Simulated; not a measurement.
# TlPr, PBE: a self-consistent calculation at fixed positions

Program: an electronic-structure code (development build), plane waves with its own PAW datasets. The cell is a known structure type with other elements put in, then strained and with its atoms displaced. It was generated, and needn't be a real material.

## Input

Lengths are in Å, energies in eV and positions fractional. Keys for the starting density, mixing and convergence are left out.

```yaml
crystal:
  lattice:
    - [3.834578, 0.001345, 5.1e-05]
    - [0.001345, 3.835319, -0.000301]
    - [5.1e-05, -0.000301, 3.835854]
  atoms:
    - { symbol: Tl, position: [0.514851, 0.518864, 0.483335] }
    - { symbol: Pr, position: [0.985859, 0.006082, 0.991462] }
kpoints:
  mp_grid: { grid: [5, 5, 5], shift: [0.0, 0.0, 0.0] }
magnetization:
  spin_polarized: false
scf:
  occupations: { method: fermi_dirac }
  lower_state_search: "off"
hamiltonian:
  pseudopotentials: { kind: paw }
  xc: pbe
basis:
  ecutwfc: 420
```

## Result

- Free energy: -18378.7625 eV per cell, -9189.3813 eV per atom (its zero depends on the PAW datasets)
- Energy extrapolated to zero smearing: -18378.5201 eV per cell
- Valence electrons: 26
- k-points at the start of the run: 63
- Spin: not polarised

Electrons near each atom are the smooth valence density's integral over a sphere (radii in Å: Tl 1.40, Pr 1.40). The spheres may overlap, only waves up to 11 Å⁻¹ are summed, and the values aren't ionic charges.

| Atom | Electrons |
|---|---|
| Tl 1 | 11.43 |
| Pr 2 | 10.44 |

Long-wave Fourier components of the smooth valence density, as its integral over the cell times exp(-iG·r), in electrons:

| h k l | d, Å | Re | Im |
|---|---|---|---|
| 0 0 1 | 3.836 | -1.18 | -0.51 |
| 0 1 0 | 3.835 | -1.16 | 0.75 |
| 1 0 0 | 3.835 | -1.21 | 1.49 |
| 1 1 0 | 2.713 | 10.7 | -1.04 |
| 0 1 -1 | 2.712 | 10.7 | -1.79 |
| 0 1 1 | 2.712 | 10.9 | -0.01 |
| 1 0 1 | 2.712 | 10.8 | 0.75 |
| 1 0 -1 | 2.712 | 10.8 | -1.03 |
| 1 -1 0 | 2.711 | 10.8 | 0.76 |
| 1 1 -1 | 2.215 | -0.98 | 1.39 |
| 1 1 1 | 2.215 | -1.19 | 0.82 |
| 1 -1 1 | 2.214 | -1.22 | 0.01 |
| 1 -1 -1 | 2.214 | -1.20 | 0.60 |
| 0 0 2 | 1.918 | 5.53 | 0.95 |

This state isn't known to be the ground state.
